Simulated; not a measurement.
# Al12Co4, PBE: a self-consistent calculation at fixed positions

Program: an electronic-structure code (development build), plane waves with its own PAW datasets. The cell is a known structure type with other elements put in, at an estimated volume. It was generated, and needn't be a real material.

## Input

Lengths are in Å, energies in eV and positions fractional. Keys for the starting density, mixing and convergence are left out.

```yaml
crystal:
  lattice:
    - [5.79177781, 0.0, 0.0]
    - [0.0, 5.79177781, 0.0]
    - [0.0, 0.0, 6.01033641]
  atoms:
    - { symbol: Al, position: [0.0, 0.5, 0.0] }
    - { symbol: Al, position: [0.0, 0.5, 0.5] }
    - { symbol: Al, position: [0.5, 0.0, 0.5] }
    - { symbol: Al, position: [0.5, 0.0, 0.0] }
    - { symbol: Co, position: [0.34999, 0.34999, 0.0] }
    - { symbol: Co, position: [0.15001, 0.84999, 0.5] }
    - { symbol: Co, position: [0.65001, 0.65001, 0.0] }
    - { symbol: Co, position: [0.84999, 0.15001, 0.5] }
    - { symbol: Al, position: [0.15459, 0.15459, 0.25514] }
    - { symbol: Al, position: [0.34541, 0.65459, 0.75514] }
    - { symbol: Al, position: [0.84541, 0.84541, 0.25514] }
    - { symbol: Al, position: [0.65459, 0.34541, 0.75514] }
    - { symbol: Al, position: [0.65459, 0.34541, 0.24486] }
    - { symbol: Al, position: [0.84541, 0.84541, 0.74486] }
    - { symbol: Al, position: [0.34541, 0.65459, 0.24486] }
    - { symbol: Al, position: [0.15459, 0.15459, 0.74486] }
kpoints:
  mp_grid: { grid: [3, 3, 3], shift: [0.0, 0.0, 0.0] }
magnetization:
  spin_polarized: false
scf:
  occupations: { method: tetrahedron }
hamiltonian:
  pseudopotentials: { kind: paw }
  xc: pbe
basis:
  ecutwfc: 420
```

## Result

- Free energy: -26956.6798 eV per cell, -1684.7925 eV per atom (its zero depends on the PAW datasets)
- Valence electrons: 104
- k-points at the start of the run: 6
- Spin: not polarised

Electrons near each atom are the smooth valence density's integral over a sphere (radii in Å: Al 1.40, Co 1.39). The spheres may overlap, only waves up to 11 Å⁻¹ are summed, and the values aren't ionic charges.

| Atom | Electrons |
|---|---|
| Al 1 | 2.83 |
| Al 2 | 2.83 |
| Al 3 | 2.83 |
| Al 4 | 2.83 |
| Co 5 | 17.94 |
| Co 6 | 17.94 |
| Co 7 | 17.94 |
| Co 8 | 17.94 |
| Al 9 | 2.80 |
| Al 10 | 2.80 |
| Al 11 | 2.80 |
| Al 12 | 2.80 |
| Al 13 | 2.80 |
| Al 14 | 2.80 |
| Al 15 | 2.80 |
| Al 16 | 2.80 |

Long-wave Fourier components of the smooth valence density, as its integral over the cell times exp(-iG·r), in electrons:

| h k l | d, Å | Re | Im |
|---|---|---|---|
| 0 1 1 | 4.170 | -34.4 | 0.00 |
| 0 1 -1 | 4.170 | -34.4 | 0.00 |
| 1 0 1 | 4.170 | -34.4 | 0.00 |
| 1 0 -1 | 4.170 | -34.4 | 0.00 |
| 1 1 0 | 4.095 | 18.1 | 0.00 |
| 1 -1 0 | 4.095 | 18.1 | 0.00 |
| 1 1 1 | 3.384 | -35.3 | 0.00 |
| 1 1 -1 | 3.384 | -35.3 | 0.00 |
| 1 -1 1 | 3.384 | 35.3 | 0.00 |
| 1 -1 -1 | 3.384 | 35.3 | 0.00 |
| 0 0 2 | 3.005 | 48.8 | 0.00 |
| 0 2 0 | 2.896 | -15.1 | 0.00 |
| 2 0 0 | 2.896 | -15.1 | 0.00 |
| 1 2 0 | 2.590 | 34.5 | 0.00 |

This state isn't known to be the ground state.
